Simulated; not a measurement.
# Ho2Sn2Ti2, PBE: a self-consistent calculation at fixed positions

Program: an electronic-structure code (development build), plane waves with its own PAW datasets. The cell is a known structure type with other elements put in, at an estimated volume. It was generated, and needn't be a real material.

## Input

Lengths are in Å, energies in eV and positions fractional. Keys for the starting density, mixing and convergence are left out.

```yaml
crystal:
  lattice:
    - [4.24223505, 0.0, 0.0]
    - [0.0, 4.24223505, 0.0]
    - [0.0, 0.0, 7.99551369]
  atoms:
    - { symbol: Ho, position: [0.25, 0.25, 0.6553], spin: 4.0 }
    - { symbol: Ho, position: [0.75, 0.75, 0.3447], spin: -4.0 }
    - { symbol: Sn, position: [0.25, 0.25, 0.2493] }
    - { symbol: Sn, position: [0.75, 0.75, 0.7507] }
    - { symbol: Ti, position: [0.75, 0.25, 0.0], spin: 1.0 }
    - { symbol: Ti, position: [0.25, 0.75, 0.0], spin: -1.0 }
kpoints:
  mp_grid: { grid: [4, 4, 3], shift: [0.5, 0.5, 0.0] }
magnetization:
  spin_polarized: true
scf:
  occupations: { method: fermi_dirac }
hamiltonian:
  pseudopotentials: { kind: paw }
  xc: pbe
basis:
  ecutwfc: 420
```

## Result

- Free energy: -39689.2834 eV per cell, -6614.8806 eV per atom (its zero depends on the PAW datasets)
- Energy extrapolated to zero smearing: -39689.1262 eV per cell
- Valence electrons: 94
- k-points at the start of the run: 24 (the crystal's symmetry wasn't imposed)
- Spin: collinear
- Total spin moment of the cell: about -1.2 μB

Electrons near each atom are the smooth valence density's integral over a sphere (radii in Å: Ho 1.40, Sn 1.40, Ti 1.40). The spheres may overlap, only waves up to 11 Å⁻¹ are summed, and the values aren't ionic charges. The spin moments are the program's own, from other spheres that don't overlap.

| Atom | Electrons | Spin moment, μB |
|---|---|---|
| Ho 1 | 18.86 | 3.61 |
| Ho 2 | 18.86 | -3.58 |
| Sn 3 | 12.54 | 0.01 |
| Sn 4 | 12.54 | 0.01 |
| Ti 5 | 10.74 | -0.49 |
| Ti 6 | 10.74 | -0.49 |

Long-wave Fourier components of the smooth valence density, as its integral over the cell times exp(-iG·r), in electrons:

| h k l | d, Å | Re | Im |
|---|---|---|---|
| 0 0 1 | 7.995 | 0.49 | 0.00 |
| 0 0 2 | 3.998 | -14.5 | 0.00 |
| 0 1 1 | 3.747 | 6.12 | 0.00 |
| 0 1 -1 | 3.747 | -6.12 | 0.00 |
| 1 0 1 | 3.747 | 6.12 | 0.00 |
| 1 0 -1 | 3.747 | -6.12 | 0.00 |
| 1 1 0 | 3.000 | -28.9 | 0.00 |
| 1 -1 0 | 3.000 | 28.9 | 0.00 |
| 0 1 2 | 2.909 | -24.5 | 0.00 |
| 0 1 -2 | 2.909 | 24.5 | 0.00 |
| 1 0 2 | 2.909 | -24.5 | -0.01 |
| 1 0 -2 | 2.909 | 24.5 | 0.00 |
| 1 1 1 | 2.809 | 28.1 | 0.00 |
| 1 1 -1 | 2.809 | 28.1 | 0.00 |

A later search on this cell and these settings reached a state 2.3 meV per atom lower, so the state above isn't the ground state. An open f shell has many self-consistent states, and a run often ends in a higher one.
